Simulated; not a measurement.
# Au, PBE0: a self-consistent calculation at fixed positions

Program: an electronic-structure code (development build), plane waves with its own PAW datasets. The cell is a known structure type with other elements put in, at an estimated volume. It was generated, and needn't be a real material.

## Input

Lengths are in Å, energies in eV and positions fractional. Keys for the starting density, mixing and convergence are left out.

```yaml
crystal:
  lattice:
    - [-1.691849, 1.691849, 1.691849]
    - [1.691849, -1.691849, 1.691849]
    - [1.691849, 1.691849, -1.691849]
  atoms:
    - { symbol: Au, position: [0.0, 0.0, 0.0] }
kpoints:
  mp_grid: { grid: [5, 5, 5], shift: [0, 0, 0] }
magnetization:
  spin_polarized: false
scf:
  occupations: { method: fermi_dirac }
hamiltonian:
  pseudopotentials: { kind: paw }
  xc: pbe0
basis:
  ecutwfc: 420
```

## Result

The hybrid ran on the mesh above. Its free energy and density were then corrected to a 7×7×7 mesh, by adding the change that a PBE run showed between the two meshes.

- Free energy: -13149.2812 eV per cell, -13149.2812 eV per atom (its zero depends on the PAW datasets)
- Valence electrons: 19
- k-points at the start of the run: 10
- Spin: not polarised

Electrons near each atom are the smooth valence density's integral over a sphere (radii in Å: Au 1.40). The spheres may overlap, only waves up to 11 Å⁻¹ are summed, and the values aren't ionic charges.

| Atom | Electrons |
|---|---|
| Au 1 | 17.72 |

Long-wave Fourier components of the smooth valence density, as its integral over the cell times exp(-iG·r), in electrons:

| h k l | d, Å | Re | Im |
|---|---|---|---|
| 0 0 1 | 2.393 | 9.21 | 0.00 |
| 0 1 0 | 2.393 | 9.21 | 0.00 |
| 0 1 -1 | 2.393 | 9.21 | 0.00 |
| 1 0 0 | 2.393 | 9.21 | 0.00 |
| 1 0 -1 | 2.393 | 9.21 | 0.00 |
| 1 -1 0 | 2.393 | 9.21 | 0.00 |
| 1 1 -1 | 1.692 | 5.14 | 0.00 |
| 1 -1 1 | 1.692 | 5.14 | 0.00 |
| 1 -1 -1 | 1.692 | 5.14 | 0.00 |
| 0 1 1 | 1.381 | 2.94 | 0.00 |
| 0 1 -2 | 1.381 | 2.94 | 0.00 |
| 0 2 -1 | 1.381 | 2.94 | 0.00 |
| 1 0 1 | 1.381 | 2.94 | 0.00 |
| 1 0 -2 | 1.381 | 2.94 | 0.00 |

This state isn't known to be the ground state.
